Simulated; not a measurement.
# Zn2LuB2, LDA with spin-orbit coupling: a self-consistent calculation at fixed positions

Program: an electronic-structure code (development build), plane waves with its own PAW datasets. The cell is a known structure type with other elements put in, then strained and with its atoms displaced. It was generated, and needn't be a real material.

## Input

Lengths are in Å, energies in eV and positions fractional. Keys for the starting density, mixing and convergence are left out.

```yaml
crystal:
  lattice:
    - [-0.043095, 3.631661, -0.022971]
    - [3.59866, -0.043095, -0.003966]
    - [1.783046, 1.824771, -4.759129]
  atoms:
    - { symbol: Zn, position: [0.804152, 0.226777, 0.516171] }
    - { symbol: Zn, position: [0.29469, 0.727627, 0.501456] }
    - { symbol: Lu, position: [0.966565, 0.03067, 0.003771] }
    - { symbol: B, position: [0.318369, 0.326353, 0.255585] }
    - { symbol: B, position: [0.622119, 0.644345, 0.704793] }
kpoints:
  mp_grid: { grid: [5, 5, 4], shift: [0.5, 0.0, 0.0] }
magnetization:
  noncollinear: true
  spin_orbit: true
scf:
  occupations: { method: gaussian, width: 0.0381 }
hamiltonian:
  pseudopotentials: { kind: paw_fr }
  xc: lda
basis:
  ecutwfc: 420
```

## Result

- Free energy: -21300.2566 eV per cell, -4260.0513 eV per atom (its zero depends on the PAW datasets)
- Energy extrapolated to zero smearing: -21300.2560 eV per cell
- Valence electrons: 55
- k-points at the start of the run: 51
- Spin: spinor wavefunctions, with every site's spin moment under 0.01 μB

Electrons near each atom are the smooth valence density's integral over a sphere (radii in Å: Zn 1.40, Lu 1.40, B 1.15). The spheres may overlap, only waves up to 11 Å⁻¹ are summed, and the values aren't ionic charges.

| Atom | Electrons |
|---|---|
| Zn 1 | 12.36 |
| Zn 2 | 12.27 |
| Lu 3 | 22.96 |
| B 4 | 2.85 |
| B 5 | 2.98 |

Long-wave Fourier components of the smooth valence density, as its integral over the cell times exp(-iG·r), in electrons:

| h k l | d, Å | Re | Im |
|---|---|---|---|
| 0 0 1 | 4.745 | -0.02 | 0.54 |
| 1 0 1 | 3.406 | 14.5 | 3.15 |
| 1 0 0 | 3.377 | 16.5 | 3.32 |
| 0 1 1 | 3.367 | 16.2 | -4.44 |
| 0 1 0 | 3.361 | 16.2 | -3.69 |
| 1 -1 0 | 2.587 | 2.55 | 13.1 |
| 1 1 1 | 2.526 | 2.28 | 4.08 |
| 1 0 2 | 2.400 | 17.5 | 2.31 |
| 0 1 2 | 2.379 | 14.2 | -3.05 |
| 0 1 -1 | 2.373 | 15.3 | -2.65 |
| 0 0 2 | 2.373 | 27.3 | -2.74 |
| 1 0 -1 | 2.370 | 16.0 | 3.47 |
| 1 -1 1 | 2.278 | 25.0 | -1.71 |
| 1 -1 -1 | 2.264 | 25.5 | 0.31 |

This state isn't known to be the ground state.
